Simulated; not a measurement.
# AuOK3, PBE: a self-consistent calculation at fixed positions

Program: an electronic-structure code (development build), plane waves with its own PAW datasets. The cell is a slab in vacuum. It was generated, and needn't be a real material.

## Input

Lengths are in Å, energies in eV and positions fractional. Keys for the starting density, mixing and convergence are left out.

```yaml
crystal:
  lattice:
    - [5.249615, 0.0, 0.0]
    - [-0.037668, 5.209516, 0.0]
    - [0.0, 0.0, 20.42061867]
  atoms:
    - { symbol: Au, position: [0.018346, 0.013828, 0.56785641] }
    - { symbol: O, position: [0.491113, 0.511068, 0.43669647] }
    - { symbol: K, position: [0.500537, 0.459642, 0.56378617] }
    - { symbol: K, position: [0.00022, 0.501333, 0.4342609] }
    - { symbol: K, position: [0.464719, 0.014212, 0.43214359] }
kpoints:
  mp_grid: { grid: [4, 4, 1], shift: [0.0, 0.5, 0.0] }
magnetization:
  spin_polarized: false
scf:
  occupations: { method: fermi_dirac }
hamiltonian:
  pseudopotentials: { kind: paw }
  xc: pbe
basis:
  ecutwfc: 420
efield:
  axis: 3
  dipole_correction: true
  amplitude: -0.01
```

## Result

- Free energy: -18330.6408 eV per cell, -3666.1282 eV per atom (its zero depends on the PAW datasets)
- Energy extrapolated to zero smearing: -18330.6387 eV per cell
- Valence electrons: 52
- k-points at the start of the run: 8
- Spin: not polarised

Electrons near each atom are the smooth valence density's integral over a sphere (radii in Å: Au 1.40, O 0.95, K 1.40). The spheres may overlap, only waves up to 11 Å⁻¹ are summed, and the values aren't ionic charges.

| Atom | Electrons |
|---|---|
| Au 1 | 17.74 |
| O 2 | 5.51 |
| K 3 | 7.84 |
| K 4 | 7.87 |
| K 5 | 7.88 |

Long-wave Fourier components of the smooth valence density, as its integral over the cell times exp(-iG·r), in electrons:

| h k l | d, Å | Re | Im |
|---|---|---|---|
| 0 0 1 | 20.421 | -47.0 | 1.71 |
| 0 0 2 | 10.210 | 33.4 | -2.95 |
| 0 0 3 | 6.807 | -14.9 | 3.41 |
| 1 0 0 | 5.250 | 3.21 | -3.76 |
| 0 1 0 | 5.210 | 3.27 | -3.34 |
| 0 0 4 | 5.105 | -3.91 | -3.06 |
| 1 0 1 | 5.084 | -2.80 | 9.71 |
| 1 0 -1 | 5.084 | -2.79 | -2.93 |
| 0 1 1 | 5.048 | -1.58 | 9.34 |
| 0 1 -1 | 5.048 | -3.98 | -3.30 |
| 1 0 2 | 4.669 | 1.70 | -13.5 |
| 1 0 -2 | 4.669 | 1.67 | 8.70 |
| 0 1 2 | 4.640 | -0.66 | -13.3 |
| 0 1 -2 | 4.640 | 3.60 | 9.00 |

This state isn't known to be the ground state.
